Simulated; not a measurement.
# Si2CeLu2, PBE: a self-consistent calculation at fixed positions

Program: an electronic-structure code (development build), plane waves with its own PAW datasets. The cell is a known structure type with other elements put in, then strained and with its atoms displaced. It was generated, and needn't be a real material.

## Input

Lengths are in Å, energies in eV and positions fractional. Keys for the starting density, mixing and convergence are left out.

```yaml
crystal:
  lattice:
    - [-0.041045, 4.32473, -0.007631]
    - [4.333984, -0.041045, 0.031797]
    - [2.107205, 2.151265, -5.367908]
  atoms:
    - { symbol: Si, position: [0.37221, 0.362487, 0.244921] }
    - { symbol: Si, position: [0.627046, 0.621011, 0.751067] }
    - { symbol: Ce, position: [0.982894, 0.996554, 0.012455] }
    - { symbol: Lu, position: [0.746909, 0.228711, 0.512398] }
    - { symbol: Lu, position: [0.242365, 0.749029, 0.49858] }
kpoints:
  mp_grid: { grid: [5, 5, 4], shift: [0.0, 0.5, 0.0] }
magnetization:
  spin_polarized: true
scf:
  occupations: { method: fermi_dirac }
hamiltonian:
  pseudopotentials: { kind: paw }
  xc: pbe
basis:
  ecutwfc: 420
```

## Result

- Free energy: -37312.3291 eV per cell, -7462.4658 eV per atom (its zero depends on the PAW datasets)
- Energy extrapolated to zero smearing: -37312.2064 eV per cell
- Valence electrons: 70
- k-points at the start of the run: 51
- Spin: collinear
- Total spin moment of the cell: about 0.8 μB

Electrons near each atom are the smooth valence density's integral over a sphere (radii in Å: Si 1.40, Ce 1.40, Lu 1.40). The spheres may overlap, only waves up to 11 Å⁻¹ are summed, and the values aren't ionic charges. The spin moments are the program's own, from other spheres that don't overlap.

| Atom | Electrons | Spin moment, μB |
|---|---|---|
| Si 1 | 3.71 | -0.01 |
| Si 2 | 3.78 | -0.01 |
| Ce 3 | 9.33 | 0.67 |
| Lu 4 | 23.44 | 0.01 |
| Lu 5 | 23.44 | 0.01 |

Long-wave Fourier components of the smooth valence density, as its integral over the cell times exp(-iG·r), in electrons:

| h k l | d, Å | Re | Im |
|---|---|---|---|
| 0 0 1 | 5.380 | -35.0 | 0.83 |
| 0 1 0 | 4.040 | 6.53 | 0.17 |
| 1 0 1 | 4.017 | 1.45 | 0.16 |
| 1 0 0 | 4.008 | 4.45 | 0.75 |
| 0 1 1 | 3.999 | 2.90 | -0.61 |
| 1 -1 0 | 3.090 | -27.7 | 1.56 |
| 1 1 1 | 3.032 | -27.6 | -2.00 |
| 0 1 -1 | 2.783 | 1.83 | 0.09 |
| 1 0 2 | 2.765 | 8.48 | -0.28 |
| 1 0 -1 | 2.756 | 6.08 | 0.77 |
| 0 1 2 | 2.743 | 4.28 | -0.42 |
| 1 -1 1 | 2.694 | 35.5 | -2.22 |
| 0 0 2 | 2.690 | 33.9 | -2.84 |
| 1 -1 -1 | 2.665 | 35.4 | 0.53 |

This state isn't known to be the ground state. An open f shell has many self-consistent states, and a run often ends in a higher one.
